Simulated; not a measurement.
# O2Cr, a composed functional: a self-consistent calculation at fixed positions

Program: an electronic-structure code (development build), plane waves with its own PAW datasets. The cell is a crystal's, with a point defect. It was generated, and needn't be a real material.

## Input

Lengths are in Å, energies in eV and positions fractional. Keys for the starting density, mixing and convergence are left out.

```yaml
crystal:
  lattice:
    - [2.870698, -0.026774, 0.000474]
    - [-1.458536, 2.575173, 0.009264]
    - [0.016244, -1.689662, 4.78343]
  atoms:
    - { symbol: O, position: [0.293201, 0.626866, 0.773991] }
    - { symbol: O, position: [0.829506, 0.502587, 0.318369] }
    - { symbol: Cr, position: [0.492868, 0.011154, 0.521248] }
kpoints:
  mp_grid: { grid: [7, 7, 4], shift: [0.0, 0.0, 0.0] }
magnetization:
  spin_polarized: true
scf:
  occupations: { method: fermi_dirac, width: 0.0141 }
hamiltonian:
  pseudopotentials: { kind: paw }
  xc: { exchange: r2scan, correlation: pbesol }
basis:
  ecutwfc: 500
```

## Result

- Free energy: -4526.0046 eV per cell, -1508.6682 eV per atom (its zero depends on the PAW datasets)
- Energy extrapolated to zero smearing: -4526.0039 eV per cell
- Valence electrons: 26
- k-points at the start of the run: 99
- Spin: collinear
- Total spin moment of the cell: about 2.0 μB

Electrons near each atom are the smooth valence density's integral over a sphere (radii in Å: O 0.95, Cr 1.40). The spheres may overlap, only waves up to 11 Å⁻¹ are summed, and the values aren't ionic charges. The spin moments are the program's own, from other spheres that don't overlap.

| Atom | Electrons | Spin moment, μB |
|---|---|---|
| O 1 | 5.60 | -0.17 |
| O 2 | 5.74 | -0.12 |
| Cr 3 | 14.27 | 1.83 |

Long-wave Fourier components of the smooth valence density, as its integral over the cell times exp(-iG·r), in electrons:

| h k l | d, Å | Re | Im |
|---|---|---|---|
| 0 0 1 | 4.790 | -12.7 | 1.98 |
| 0 1 -1 | 2.518 | -4.14 | -1.02 |
| 1 -1 0 | 2.487 | -11.7 | -1.02 |
| 1 0 0 | 2.450 | -7.12 | -0.68 |
| 0 1 0 | 2.418 | 1.44 | 2.23 |
| 0 0 2 | 2.395 | 1.69 | 1.82 |
| 1 -1 1 | 2.379 | 2.11 | 1.46 |
| 1 0 -1 | 2.345 | 0.29 | 2.09 |
| 0 1 -2 | 2.078 | 11.6 | 2.21 |
| 1 -1 -1 | 2.068 | 12.3 | 3.47 |
| 1 0 1 | 2.047 | 11.4 | -4.37 |
| 0 1 1 | 1.919 | -7.20 | 2.14 |
| 1 -1 2 | 1.893 | -2.77 | -1.15 |
| 1 0 -2 | 1.876 | -4.88 | -1.74 |

This state isn't known to be the ground state.
